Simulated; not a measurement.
# P2Mg4F6, r2SCAN: a self-consistent calculation at fixed positions

Program: an electronic-structure code (development build), plane waves with its own PAW datasets. The cell is a known structure type with other elements put in, at an estimated volume. It was generated, and needn't be a real material.

## Input

Lengths are in Å, energies in eV and positions fractional. Keys for the starting density, mixing and convergence are left out.

```yaml
crystal:
  lattice:
    - [4.978519, 2.874675, 0.0]
    - [4.978519, -2.874675, 0.0]
    - [0.0, 0.0, -4.839249]
  atoms:
    - { symbol: P, position: [0.366, 0.634, 0.0] }
    - { symbol: P, position: [0.634, 0.366, 0.5] }
    - { symbol: Mg, position: [0.986, 0.348, 0.062] }
    - { symbol: Mg, position: [0.014, 0.652, 0.562] }
    - { symbol: Mg, position: [0.652, 0.014, 0.062] }
    - { symbol: Mg, position: [0.348, 0.986, 0.562] }
    - { symbol: F, position: [0.324, 0.676, 0.616] }
    - { symbol: F, position: [0.676, 0.324, 0.116] }
    - { symbol: F, position: [0.903, 0.397, 0.594] }
    - { symbol: F, position: [0.097, 0.603, 0.094] }
    - { symbol: F, position: [0.603, 0.097, 0.594] }
    - { symbol: F, position: [0.397, 0.903, 0.094] }
kpoints:
  mp_grid: { grid: [4, 4, 4], shift: [0.0, 0.0, 0.5] }
magnetization:
  spin_polarized: false
scf:
  occupations: { method: cold, width: 0.0194 }
  lower_state_search: "off"
hamiltonian:
  pseudopotentials: { kind: paw }
  xc: r2scan
basis:
  ecutwfc: 500
```

## Result

- Free energy: -14065.8778 eV per cell, -1172.1565 eV per atom (its zero depends on the PAW datasets)
- Energy extrapolated to zero smearing: -14065.8775 eV per cell
- Valence electrons: 92
- k-points at the start of the run: 14
- Spin: not polarised

Electrons near each atom are the smooth valence density's integral over a sphere (radii in Å: P 1.39, Mg 1.40, F 0.96). The spheres may overlap, only waves up to 11 Å⁻¹ are summed, and the values aren't ionic charges.

| Atom | Electrons |
|---|---|
| P 1 | 6.35 |
| P 2 | 6.35 |
| Mg 3 | 9.60 |
| Mg 4 | 9.60 |
| Mg 5 | 9.60 |
| Mg 6 | 9.60 |
| F 7 | 6.96 |
| F 8 | 6.96 |
| F 9 | 6.89 |
| F 10 | 6.89 |
| F 11 | 6.89 |
| F 12 | 6.89 |

Long-wave Fourier components of the smooth valence density, as its integral over the cell times exp(-iG·r), in electrons:

| h k l | d, Å | Re | Im |
|---|---|---|---|
| 0 1 0 | 4.979 | -2.78 | 0.00 |
| 1 0 0 | 4.979 | -2.78 | 0.00 |
| 1 1 0 | 4.979 | -5.48 | 0.00 |
| 0 1 1 | 3.470 | -4.39 | -5.74 |
| 0 1 -1 | 3.470 | 4.39 | -5.74 |
| 1 0 1 | 3.470 | 4.39 | 5.74 |
| 1 0 -1 | 3.470 | -4.39 | 5.74 |
| 1 -1 0 | 2.875 | -45.1 | 0.00 |
| 1 2 0 | 2.874 | -18.8 | 0.00 |
| 2 1 0 | 2.874 | -18.8 | 0.00 |
| 0 2 0 | 2.490 | 8.51 | 0.00 |
| 2 0 0 | 2.490 | 8.51 | 0.00 |
| 2 2 0 | 2.489 | -16.1 | 0.00 |
| 1 -1 1 | 2.471 | 2.15 | 13.7 |

This state isn't known to be the ground state.
